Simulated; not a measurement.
# Pt4Nb6Ga6, r2SCAN: a self-consistent calculation at fixed positions

Program: an electronic-structure code (development build), plane waves with its own PAW datasets. The cell is a known structure type with other elements put in, then strained and with its atoms displaced. It was generated, and needn't be a real material.

## Input

Lengths are in Å, energies in eV and positions fractional. Keys for the starting density, mixing and convergence are left out.

```yaml
crystal:
  lattice:
    - [3.629772, 6.424067, -0.033059]
    - [-4.260172, 6.788029, -0.059994]
    - [0.018621, -0.037141, 5.382345]
  atoms:
    - { symbol: Pt, position: [0.350514, 0.318271, 0.97798] }
    - { symbol: Pt, position: [0.699193, 0.666596, 0.519674] }
    - { symbol: Pt, position: [0.660493, 0.685358, 0.998806] }
    - { symbol: Pt, position: [0.309949, 0.355358, 0.519865] }
    - { symbol: Nb, position: [0.265008, 0.716125, 0.245156] }
    - { symbol: Nb, position: [0.2239, 0.010378, 0.728513] }
    - { symbol: Nb, position: [0.986727, 0.28083, 0.24385] }
    - { symbol: Nb, position: [0.71265, 0.275415, 0.75306] }
    - { symbol: Nb, position: [0.729909, 0.987193, 0.278233] }
    - { symbol: Nb, position: [0.976062, 0.755996, 0.754171] }
    - { symbol: Ga, position: [0.644208, 0.37292, 0.238775] }
    - { symbol: Ga, position: [0.594066, 0.00897, 0.769287] }
    - { symbol: Ga, position: [0.022519, 0.613372, 0.256403] }
    - { symbol: Ga, position: [0.407779, 0.650121, 0.790765] }
    - { symbol: Ga, position: [0.384292, 0.983161, 0.252149] }
    - { symbol: Ga, position: [0.974106, 0.427021, 0.765569] }
kpoints:
  mp_grid: { grid: [3, 3, 4], shift: [0.5, 0.5, 0.0] }
magnetization:
  spin_polarized: false
scf:
  occupations: { method: fermi_dirac, width: 0.0715 }
  lower_state_search: "off"
hamiltonian:
  pseudopotentials: { kind: paw }
  xc: r2scan
basis:
  ecutwfc: 500
```

## Result

- Free energy: -100271.3500 eV per cell, -6266.9594 eV per atom (its zero depends on the PAW datasets)
- Energy extrapolated to zero smearing: -100271.2229 eV per cell
- Valence electrons: 228
- k-points at the start of the run: 19
- Spin: not polarised

Electrons near each atom are the smooth valence density's integral over a sphere (radii in Å: Pt 1.40, Nb 1.40, Ga 1.40). The spheres may overlap, only waves up to 11 Å⁻¹ are summed, and the values aren't ionic charges.

| Atom | Electrons |
|---|---|
| Pt 1 | 17.08 |
| Pt 2 | 17.19 |
| Pt 3 | 17.26 |
| Pt 4 | 17.09 |
| Nb 5 | 11.29 |
| Nb 6 | 11.06 |
| Nb 7 | 11.22 |
| Nb 8 | 11.15 |
| Nb 9 | 11.10 |
| Nb 10 | 11.18 |
| Ga 11 | 12.50 |
| Ga 12 | 12.47 |
| Ga 13 | 12.62 |
| Ga 14 | 12.58 |
| Ga 15 | 12.34 |
| Ga 16 | 12.53 |

Long-wave Fourier components of the smooth valence density, as its integral over the cell times exp(-iG·r), in electrons:

| h k l | d, Å | Re | Im |
|---|---|---|---|
| 0 1 0 | 7.048 | -26.0 | 5.89 |
| 1 1 0 | 6.584 | -29.2 | -0.45 |
| 1 0 0 | 6.489 | -22.5 | 5.12 |
| 0 0 1 | 5.382 | 3.61 | 5.53 |
| 0 1 -1 | 4.303 | -0.55 | 0.16 |
| 0 1 1 | 4.252 | -0.27 | -0.29 |
| 1 1 -1 | 4.195 | 3.26 | 1.55 |
| 1 0 -1 | 4.146 | -7.09 | 4.12 |
| 1 1 1 | 4.140 | 4.61 | -6.59 |
| 1 0 1 | 4.139 | -10.1 | -3.91 |
| 1 2 0 | 3.995 | 10.2 | -4.26 |
| 1 -1 0 | 3.932 | -0.30 | -3.49 |
| 2 1 0 | 3.689 | 5.24 | -2.38 |
| 0 2 0 | 3.524 | -16.8 | 4.32 |

This state isn't known to be the ground state.
